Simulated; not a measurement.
# Fe2Sb2Er, r2SCAN: a self-consistent calculation at fixed positions

Program: an electronic-structure code (development build), plane waves with its own PAW datasets. The cell is a known structure type with other elements put in, then strained and with its atoms displaced. It was generated, and needn't be a real material.

## Input

Lengths are in Å, energies in eV and positions fractional. Keys for the starting density, mixing and convergence are left out.

```yaml
crystal:
  lattice:
    - [-0.02271, 4.250988, -0.023204]
    - [4.251268, -0.02271, -0.015353]
    - [2.134616, 2.144876, -5.619412]
  atoms:
    - { symbol: Fe, position: [0.746801, 0.283132, 0.5219] }
    - { symbol: Fe, position: [0.222045, 0.738352, 0.516817] }
    - { symbol: Sb, position: [0.414101, 0.414658, 0.233966] }
    - { symbol: Sb, position: [0.570666, 0.59397, 0.772415] }
    - { symbol: Er, position: [0.008757, 0.971191, 0.003592] }
kpoints:
  mp_grid: { grid: [5, 5, 3], shift: [0.0, 0.5, 0.0] }
magnetization:
  spin_polarized: false
scf:
  occupations: { method: fermi_dirac, width: 0.0184 }
  lower_state_search: standard
hamiltonian:
  pseudopotentials: { kind: paw }
  xc: r2scan
basis:
  ecutwfc: 500
```

## Result

- Free energy: -34065.1506 eV per cell, -6813.0301 eV per atom (its zero depends on the PAW datasets)
- Energy extrapolated to zero smearing: -34065.1310 eV per cell
- Valence electrons: 84
- k-points at the start of the run: 38
- Spin: not polarised

Electrons near each atom are the smooth valence density's integral over a sphere (radii in Å: Fe 1.40, Sb 1.40, Er 1.40). The spheres may overlap, only waves up to 11 Å⁻¹ are summed, and the values aren't ionic charges.

| Atom | Electrons |
|---|---|
| Fe 1 | 15.70 |
| Fe 2 | 15.65 |
| Sb 3 | 13.38 |
| Sb 4 | 13.50 |
| Er 5 | 19.95 |

Long-wave Fourier components of the smooth valence density, as its integral over the cell times exp(-iG·r), in electrons:

| h k l | d, Å | Re | Im |
|---|---|---|---|
| 0 0 1 | 5.600 | -6.67 | 3.03 |
| 1 0 1 | 3.989 | 1.99 | -1.61 |
| 0 1 1 | 3.984 | 7.13 | 2.58 |
| 0 1 0 | 3.965 | -5.32 | 3.81 |
| 1 0 0 | 3.960 | -0.10 | -1.65 |
| 1 -1 0 | 3.022 | 9.26 | -5.92 |
| 1 1 1 | 2.990 | 8.55 | 3.57 |
| 1 0 2 | 2.820 | 28.8 | -1.64 |
| 0 1 2 | 2.815 | 21.8 | 2.33 |
| 0 0 2 | 2.800 | 18.8 | -5.30 |
| 0 1 -1 | 2.795 | 23.4 | 2.92 |
| 1 0 -1 | 2.790 | 18.5 | -0.36 |
| 1 -1 1 | 2.662 | 35.0 | -2.46 |
| 1 -1 -1 | 2.657 | 36.4 | 3.48 |

This state isn't known to be the ground state.
